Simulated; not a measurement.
# Cs4Ni4Br12, PBE +U: a self-consistent calculation at fixed positions

Program: an electronic-structure code (development build), plane waves with its own PAW datasets. The cell is disordered. It was generated, and needn't be a real material.

## Input

Lengths are in Å, energies in eV and positions fractional. Keys for the starting density, mixing and convergence are left out.

```yaml
crystal:
  lattice:
    - [9.708727, 0.198693, 1.112785]
    - [0.64363, 8.256602, -0.526479]
    - [1.149125, 0.155042, 8.631001]
  atoms:
    - { symbol: Cs, position: [0.500541, 0.356587, 0.798771] }
    - { symbol: Cs, position: [0.217277, 0.799024, 0.878599] }
    - { symbol: Cs, position: [0.940468, 0.452434, 0.561814] }
    - { symbol: Cs, position: [0.792644, 0.93038, 0.807329] }
    - { symbol: Ni, position: [0.115848, 0.102009, 0.299028] }
    - { symbol: Ni, position: [0.318847, 0.319508, 0.323984] }
    - { symbol: Ni, position: [0.892048, 0.326691, 0.172493] }
    - { symbol: Ni, position: [0.138126, 0.490078, 0.158322] }
    - { symbol: Br, position: [0.615499, 0.01358, 0.22111] }
    - { symbol: Br, position: [0.644353, 0.675924, 0.246677] }
    - { symbol: Br, position: [0.376899, 0.583551, 0.499153] }
    - { symbol: Br, position: [0.387389, 0.064343, 0.087256] }
    - { symbol: Br, position: [0.126628, 0.082082, 0.61737] }
    - { symbol: Br, position: [0.511631, 0.007512, 0.54577] }
    - { symbol: Br, position: [0.325463, 0.887696, 0.382294] }
    - { symbol: Br, position: [0.145506, 0.233888, 0.934785] }
    - { symbol: Br, position: [0.615169, 0.694154, 0.574158] }
    - { symbol: Br, position: [0.395907, 0.618021, 0.158795] }
    - { symbol: Br, position: [0.603425, 0.354686, 0.169771] }
    - { symbol: Br, position: [0.907978, 0.983244, 0.168565] }
kpoints:
  mp_grid: { grid: [2, 2, 2], shift: [0.5, 0.0, 0.5] }
magnetization:
  spin_polarized: false
scf:
  occupations: { method: cold, width: 0.0525 }
  lower_state_search: "off"
hamiltonian:
  pseudopotentials: { kind: paw }
  xc: pbe
  hubbard:
    projectors: all-electron-ortho-atomic
    sites: [{ species: Ni, l: d, u_eff: 6.23 }]
basis:
  ecutwfc: 420
```

## Result

- Free energy: -79428.7087 eV per cell, -3971.4354 eV per atom (its zero depends on the PAW datasets)
- Energy extrapolated to zero smearing: -79428.7100 eV per cell
- Valence electrons: 192
- k-points at the start of the run: 4
- Spin: not polarised

Electrons near each atom are the smooth valence density's integral over a sphere (radii in Å: Cs 1.40, Ni 1.38, Br 1.40). The spheres may overlap, only waves up to 11 Å⁻¹ are summed, and the values aren't ionic charges.

| Atom | Electrons |
|---|---|
| Cs 1 | 6.69 |
| Cs 2 | 6.69 |
| Cs 3 | 6.69 |
| Cs 4 | 6.68 |
| Ni 5 | 17.04 |
| Ni 6 | 16.96 |
| Ni 7 | 17.01 |
| Ni 8 | 17.08 |
| Br 9 | 5.98 |
| Br 10 | 6.01 |
| Br 11 | 6.05 |
| Br 12 | 6.00 |
| Br 13 | 6.01 |
| Br 14 | 6.06 |
| Br 15 | 5.98 |
| Br 16 | 5.96 |
| Br 17 | 6.08 |
| Br 18 | 6.01 |
| Br 19 | 5.99 |
| Br 20 | 5.99 |

Eigenvalues of the Hubbard occupation matrices (for one spin):

- Ni 5 3d: 0.64 0.95 0.98 0.98 0.99
- Ni 6 3d: 0.53 0.98 0.99 0.99 0.99
- Ni 7 3d: 0.66 0.97 0.97 0.98 0.99
- Ni 8 3d: 0.74 0.94 0.97 0.98 0.99

Long-wave Fourier components of the smooth valence density, as the integral over the cell of the density times exp(-iG·r), in electrons:

| h k l | d, Å | Re | Im |
|---|---|---|---|
| 1 0 0 | 9.429 | 4.73 | -33.7 |
| 0 0 1 | 8.430 | 2.62 | -64.2 |
| 0 1 0 | 8.250 | -4.94 | -34.1 |
| 1 0 1 | 7.242 | -5.43 | -6.65 |
| 1 1 0 | 6.548 | -11.1 | -17.7 |
| 0 1 -1 | 6.078 | 24.3 | -19.3 |
| 1 -1 0 | 5.918 | 14.8 | 24.3 |
| 0 1 1 | 5.730 | -36.9 | 5.72 |
| 1 0 -1 | 5.628 | 33.0 | 17.6 |
| 1 1 1 | 5.519 | -3.89 | 23.1 |
| 1 -1 1 | 5.370 | 2.10 | 1.87 |
| 1 1 -1 | 4.882 | 17.2 | 1.99 |
| 2 0 0 | 4.715 | -1.91 | -6.50 |
| 2 0 1 | 4.635 | -3.38 | 1.35 |

This state isn't known to be the ground state. Spin polarisation was switched off, and a magnetic state may lie much lower.
